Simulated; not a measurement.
# Mo6Si2, PBE: a self-consistent calculation at fixed positions

Program: an electronic-structure code (development build), plane waves with its own PAW datasets. The cell matches entry 1539176 of the Crystallography Open Database, at 0.981 times its volume per atom.

## Input

Lengths are in Å, energies in eV and positions fractional. Keys for the starting density, mixing and convergence are left out.

```yaml
crystal:
  lattice:
    - [4.86125377, 0.0, 0.0]
    - [0.0, 4.86125377, 0.0]
    - [0.0, 0.0, 4.86125377]
  atoms:
    - { symbol: Mo, position: [0.25, 0.0, 0.5] }
    - { symbol: Mo, position: [0.5, 0.75, 0.0] }
    - { symbol: Mo, position: [0.75, 0.0, 0.5] }
    - { symbol: Mo, position: [0.5, 0.25, 0.0] }
    - { symbol: Mo, position: [0.0, 0.5, 0.75] }
    - { symbol: Mo, position: [0.0, 0.5, 0.25] }
    - { symbol: Si, position: [0.0, 0.0, 0.0] }
    - { symbol: Si, position: [0.5, 0.5, 0.5] }
kpoints:
  mp_grid: { grid: [4, 4, 4], shift: [0.0, 0.0, 0.0] }
magnetization:
  spin_polarized: false
scf:
  occupations: { method: cold, width: 0.036 }
hamiltonian:
  pseudopotentials: { kind: paw }
  xc: pbe
basis:
  ecutwfc: 420
```

## Result

- Free energy: -31010.0797 eV per cell, -3876.2600 eV per atom (its zero depends on the PAW datasets)
- Energy extrapolated to zero smearing: -31010.0802 eV per cell
- Valence electrons: 92
- k-points at the start of the run: 10
- Spin: not polarised

Electrons near each atom are the smooth valence density's integral over a sphere (radii in Å: Mo 1.40, Si 1.40). The spheres may overlap, only waves up to 11 Å⁻¹ are summed, and the values aren't ionic charges.

| Atom | Electrons |
|---|---|
| Mo 1 | 13.06 |
| Mo 2 | 13.06 |
| Mo 3 | 13.06 |
| Mo 4 | 13.06 |
| Mo 5 | 13.06 |
| Mo 6 | 13.06 |
| Si 7 | 3.82 |
| Si 8 | 3.82 |

Long-wave Fourier components of the smooth valence density, as its integral over the cell times exp(-iG·r), in electrons:

| h k l | d, Å | Re | Im |
|---|---|---|---|
| 0 1 1 | 3.437 | -14.6 | 0.00 |
| 0 1 -1 | 3.437 | -14.6 | 0.00 |
| 1 0 1 | 3.437 | -14.6 | 0.00 |
| 1 0 -1 | 3.437 | -14.6 | 0.00 |
| 1 1 0 | 3.437 | -14.6 | 0.00 |
| 1 -1 0 | 3.437 | -14.6 | 0.00 |
| 0 0 2 | 2.431 | 13.0 | 0.00 |
| 0 2 0 | 2.431 | 13.0 | 0.00 |
| 2 0 0 | 2.431 | 13.0 | 0.00 |
| 0 1 2 | 2.174 | 20.0 | 0.00 |
| 0 1 -2 | 2.174 | 20.0 | 0.00 |
| 0 2 1 | 2.174 | -20.0 | 0.00 |
| 0 2 -1 | 2.174 | -20.0 | 0.00 |
| 1 0 2 | 2.174 | -20.0 | 0.00 |

This state isn't known to be the ground state.
